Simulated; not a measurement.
# PrNiSb, PBE: a self-consistent calculation at fixed positions

Program: an electronic-structure code (development build), plane waves with its own PAW datasets. The cell is a known structure type with other elements put in, then strained and with its atoms displaced. It was generated, and needn't be a real material.

## Input

Lengths are in Å, energies in eV and positions fractional. Keys for the starting density, mixing and convergence are left out.

```yaml
crystal:
  lattice:
    - [-0.023619, 3.213949, 3.143779]
    - [3.162636, 0.114332, 3.005829]
    - [3.249986, 3.163348, 0.026982]
  atoms:
    - { symbol: Pr, position: [0.586202, 0.531256, 0.464633] }
    - { symbol: Ni, position: [0.24211, 0.219249, 0.236178] }
    - { symbol: Sb, position: [0.98017, 0.00116, 0.919594] }
kpoints:
  mp_grid: { grid: [5, 5, 5], shift: [0.0, 0.5, 0.5] }
magnetization:
  spin_polarized: false
scf:
  occupations: { method: fermi_dirac }
  lower_state_search: "off"
hamiltonian:
  pseudopotentials: { kind: paw }
  xc: pbe
basis:
  ecutwfc: 420
```

## Result

- Free energy: -19258.5243 eV per cell, -6419.5081 eV per atom (its zero depends on the PAW datasets)
- Energy extrapolated to zero smearing: -19258.3494 eV per cell
- Valence electrons: 46
- k-points at the start of the run: 63
- Spin: not polarised

Electrons near each atom are the smooth valence density's integral over a sphere (radii in Å: Pr 1.40, Ni 1.38, Sb 1.40). The spheres may overlap, only waves up to 11 Å⁻¹ are summed, and the values aren't ionic charges.

| Atom | Electrons |
|---|---|
| Pr 1 | 10.88 |
| Ni 2 | 18.02 |
| Sb 3 | 13.49 |

Long-wave Fourier components of the smooth valence density, as the integral over the cell of the density times exp(-iG·r), in electrons:

| h k l | d, Å | Re | Im |
|---|---|---|---|
| 1 0 0 | 3.704 | 4.86 | -9.80 |
| 1 1 1 | 3.665 | -2.73 | 23.7 |
| 0 0 1 | 3.618 | 3.30 | -11.3 |
| 0 1 0 | 3.488 | 6.11 | -13.0 |
| 0 1 1 | 3.216 | 0.94 | 0.77 |
| 1 0 1 | 3.128 | -0.76 | 1.67 |
| 1 1 0 | 3.057 | -0.16 | -6.14 |
| 1 1 2 | 2.267 | 16.7 | 9.76 |
| 1 0 -1 | 2.257 | 20.0 | -5.13 |
| 2 1 1 | 2.247 | 17.1 | 5.93 |
| 1 -1 0 | 2.218 | 20.7 | -1.82 |
| 1 2 1 | 2.177 | 17.2 | 7.34 |
| 0 1 -1 | 2.130 | 18.9 | -2.99 |
| 0 1 2 | 1.946 | -2.71 | 13.7 |

This state isn't known to be the ground state. Spin polarisation was switched off, and a magnetic state may lie much lower.
